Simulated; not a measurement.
# Ba2MnZrF6, LDA +U: a self-consistent calculation at fixed positions

Program: an electronic-structure code (development build), plane waves with its own PAW datasets. The cell is a known structure type with other elements put in, then strained and with its atoms displaced. It was generated, and needn't be a real material.

## Input

Lengths are in Å, energies in eV and positions fractional. Keys for the starting density, mixing and convergence are left out.

```yaml
crystal:
  lattice:
    - [-0.024812, 4.400612, 4.411227]
    - [4.389921, 0.000699, 4.385717]
    - [4.398182, 4.383362, -0.007562]
  atoms:
    - { symbol: Ba, position: [0.234749, 0.268418, 0.250527] }
    - { symbol: Ba, position: [0.740691, 0.762904, 0.740693] }
    - { symbol: Mn, position: [0.487344, 0.522336, 0.500735], spin: 4.5 }
    - { symbol: Zr, position: [0.998922, 0.00916, 0.00857] }
    - { symbol: F, position: [0.755333, 0.263459, 0.256594] }
    - { symbol: F, position: [0.277528, 0.732657, 0.285131] }
    - { symbol: F, position: [0.272244, 0.750603, 0.751064] }
    - { symbol: F, position: [0.724288, 0.274964, 0.751352] }
    - { symbol: F, position: [0.270011, 0.196257, 0.7652] }
    - { symbol: F, position: [0.755739, 0.765319, 0.258764] }
kpoints:
  mp_grid: { grid: [4, 4, 4], shift: [0.0, 0.0, 0.0] }
magnetization:
  spin_polarized: true
scf:
  occupations: { method: gaussian, width: 0.0856 }
hamiltonian:
  pseudopotentials: { kind: paw }
  xc: lda
  hubbard:
    projectors: all-electron-ortho-atomic
    sites: [{ species: Mn, l: d, u_eff: 5.67 }]
basis:
  ecutwfc: 420
```

## Result

- Free energy: -24245.9901 eV per cell, -2424.5990 eV per atom (its zero depends on the PAW datasets)
- Energy extrapolated to zero smearing: -24245.9740 eV per cell
- Valence electrons: 89
- k-points at the start of the run: 36
- Spin: collinear
- Total spin moment of the cell: about 2.2 μB

Electrons near each atom are the smooth valence density's integral over a sphere (radii in Å: Ba 1.40, Mn 1.40, Zr 1.40, F 0.96). The spheres may overlap, only waves up to 11 Å⁻¹ are summed, and the values aren't ionic charges. The spin moments are the program's own, from other spheres that don't overlap.

| Atom | Electrons | Spin moment, μB |
|---|---|---|
| Ba 1 | 7.35 | -0.12 |
| Ba 2 | 7.35 | -0.10 |
| Mn 3 | 14.29 | 3.87 |
| Zr 4 | 10.31 | -0.62 |
| F 5 | 6.68 | -0.02 |
| F 6 | 6.72 | 0.01 |
| F 7 | 6.69 | 0.00 |
| F 8 | 6.67 | -0.01 |
| F 9 | 6.71 | -0.03 |
| F 10 | 6.69 | -0.02 |

Eigenvalues of the Hubbard occupation matrices (spin up; spin down):

- Mn 3 3d: 0.99 1.00 1.00 1.00 1.00; 0.03 0.04 0.05 0.05 0.09

Long-wave Fourier components of the smooth valence density, as its integral over the cell times exp(-iG·r), in electrons:

| h k l | d, Å | Re | Im |
|---|---|---|---|
| 1 0 0 | 5.107 | -6.78 | -0.82 |
| 0 0 1 | 5.080 | -5.45 | -0.28 |
| 1 1 1 | 5.069 | -3.25 | 0.08 |
| 0 1 0 | 5.067 | -3.33 | 1.70 |
| 0 1 1 | 4.406 | 21.2 | -2.20 |
| 1 1 0 | 4.402 | 21.7 | -3.42 |
| 1 0 1 | 4.392 | 21.9 | -2.57 |
| 1 0 -1 | 3.126 | 13.0 | 3.61 |
| 1 -1 0 | 3.116 | 12.5 | 2.11 |
| 2 1 1 | 3.115 | 13.4 | 0.35 |
| 1 1 2 | 3.105 | 13.4 | 2.07 |
| 0 1 -1 | 3.103 | 13.5 | -5.67 |
| 1 2 1 | 3.103 | 13.3 | -4.34 |
| 1 -1 -1 | 2.665 | -7.74 | -1.51 |

This state isn't known to be the ground state.
